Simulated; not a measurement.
# B2Fe2Ho, PBE: a self-consistent calculation at fixed positions

Program: an electronic-structure code (development build), plane waves with its own PAW datasets. The cell is strained, with displaced atoms. It was generated, and needn't be a real material.

## Input

Lengths are in Å, energies in eV and positions fractional. Keys for the starting density, mixing and convergence are left out.

```yaml
crystal:
  lattice:
    - [-0.014649, 3.49213, 0.049125]
    - [3.608003, -0.014649, 0.006515]
    - [1.787972, 1.673104, -4.462585]
  atoms:
    - { symbol: B, position: [0.392837, 0.35943, 0.302722] }
    - { symbol: B, position: [0.615614, 0.572644, 0.77628] }
    - { symbol: Fe, position: [0.706947, 0.258968, 0.521389] }
    - { symbol: Fe, position: [0.247926, 0.723746, 0.537544] }
    - { symbol: Ho, position: [0.021605, 0.018196, 0.981536] }
kpoints:
  mp_grid: { grid: [6, 5, 4], shift: [0.0, 0.0, 0.5] }
magnetization:
  spin_polarized: false
scf:
  occupations: { method: fermi_dirac }
  lower_state_search: "off"
hamiltonian:
  pseudopotentials: { kind: paw }
  xc: pbe
basis:
  ecutwfc: 420
```

## Result

- Free energy: -20590.3722 eV per cell, -4118.0744 eV per atom (its zero depends on the PAW datasets)
- Energy extrapolated to zero smearing: -20590.0182 eV per cell
- Valence electrons: 59
- k-points at the start of the run: 60
- Spin: not polarised

Electrons near each atom are the smooth valence density's integral over a sphere (radii in Å: B 1.15, Fe 1.40, Ho 1.40). The spheres may overlap, only waves up to 11 Å⁻¹ are summed, and the values aren't ionic charges.

| Atom | Electrons |
|---|---|
| B 1 | 3.23 |
| B 2 | 3.07 |
| Fe 3 | 16.75 |
| Fe 4 | 16.57 |
| Ho 5 | 19.22 |

Long-wave Fourier components of the smooth valence density, as its integral over the cell times exp(-iG·r), in electrons:

| h k l | d, Å | Re | Im |
|---|---|---|---|
| 0 0 1 | 4.489 | -10.4 | 7.09 |
| 0 1 0 | 3.352 | 9.25 | -2.39 |
| 0 1 1 | 3.343 | 14.2 | -0.11 |
| 1 0 0 | 3.286 | 8.75 | -2.32 |
| 1 0 1 | 3.223 | 16.9 | 0.02 |
| 1 -1 0 | 2.519 | -6.00 | -2.54 |
| 1 1 1 | 2.498 | -6.73 | -1.94 |
| 0 1 -1 | 2.308 | 14.7 | -1.22 |
| 1 0 -1 | 2.305 | 13.1 | -1.97 |
| 0 1 2 | 2.299 | 12.0 | 0.92 |
| 0 0 2 | 2.244 | 26.2 | -3.51 |
| 1 0 2 | 2.240 | 7.52 | 1.30 |
| 1 -1 -1 | 2.214 | 27.6 | 3.48 |
| 1 1 0 | 2.205 | 28.4 | 1.09 |

This state isn't known to be the ground state.
